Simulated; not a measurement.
# OsTe, a composed functional: a self-consistent calculation at fixed positions

Program: an electronic-structure code (development build), plane waves with its own PAW datasets. The cell is a known structure type with other elements put in, then strained and with its atoms displaced. It was generated, and needn't be a real material.

## Input

Lengths are in Å, energies in eV and positions fractional. Keys for the starting density, mixing and convergence are left out.

```yaml
crystal:
  lattice:
    - [0.033347, 2.878396, 2.822676]
    - [2.868767, 0.034481, 2.821542]
    - [2.841481, 2.849975, 0.061768]
  atoms:
    - { symbol: Os, position: [0.992031, 0.010035, 0.01093] }
    - { symbol: Te, position: [0.519548, 0.48106, 0.539966] }
kpoints:
  mp_grid: { grid: [6, 6, 6], shift: [0.5, 0.5, 0.0] }
magnetization:
  spin_polarized: false
scf:
  occupations: { method: fermi_dirac }
  lower_state_search: "off"
hamiltonian:
  pseudopotentials: { kind: paw }
  xc:
    exchange: { pbe: { weight: 1.0, kappa: 0.519, mu: 0.1876 } }
    correlation: pbesol
basis:
  ecutwfc: 420
```

## Result

- Free energy: -18293.2872 eV per cell, -9146.6436 eV per atom (its zero depends on the PAW datasets)
- Energy extrapolated to zero smearing: -18293.2405 eV per cell
- Valence electrons: 32
- k-points at the start of the run: 108
- Spin: not polarised

Electrons near each atom are the smooth valence density's integral over a sphere (radii in Å: Os 1.40, Te 1.40). The spheres may overlap, only waves up to 11 Å⁻¹ are summed, and the values aren't ionic charges.

| Atom | Electrons |
|---|---|
| Os 1 | 14.69 |
| Te 2 | 14.14 |

Long-wave Fourier components of the smooth valence density, as its integral over the cell times exp(-iG·r), in electrons:

| h k l | d, Å | Re | Im |
|---|---|---|---|
| 1 1 1 | 3.312 | 0.19 | 1.77 |
| 1 0 0 | 3.260 | -0.06 | 1.75 |
| 0 1 0 | 3.259 | -0.07 | -1.84 |
| 0 0 1 | 3.216 | 0.16 | 1.82 |
| 1 0 1 | 2.846 | 16.8 | -3.37 |
| 0 1 1 | 2.838 | 17.2 | -2.29 |
| 1 1 0 | 2.790 | 17.1 | -0.14 |
| 2 1 1 | 2.015 | 10.8 | -2.37 |
| 1 1 2 | 2.011 | 10.4 | -3.69 |
| 1 2 1 | 2.011 | 11.1 | -1.56 |
| 1 -1 0 | 2.008 | 11.0 | -0.84 |
| 0 1 -1 | 1.971 | 10.5 | 2.13 |
| 1 0 -1 | 1.969 | 10.8 | 1.34 |
| 2 1 2 | 1.728 | -0.21 | 2.42 |

This state isn't known to be the ground state.
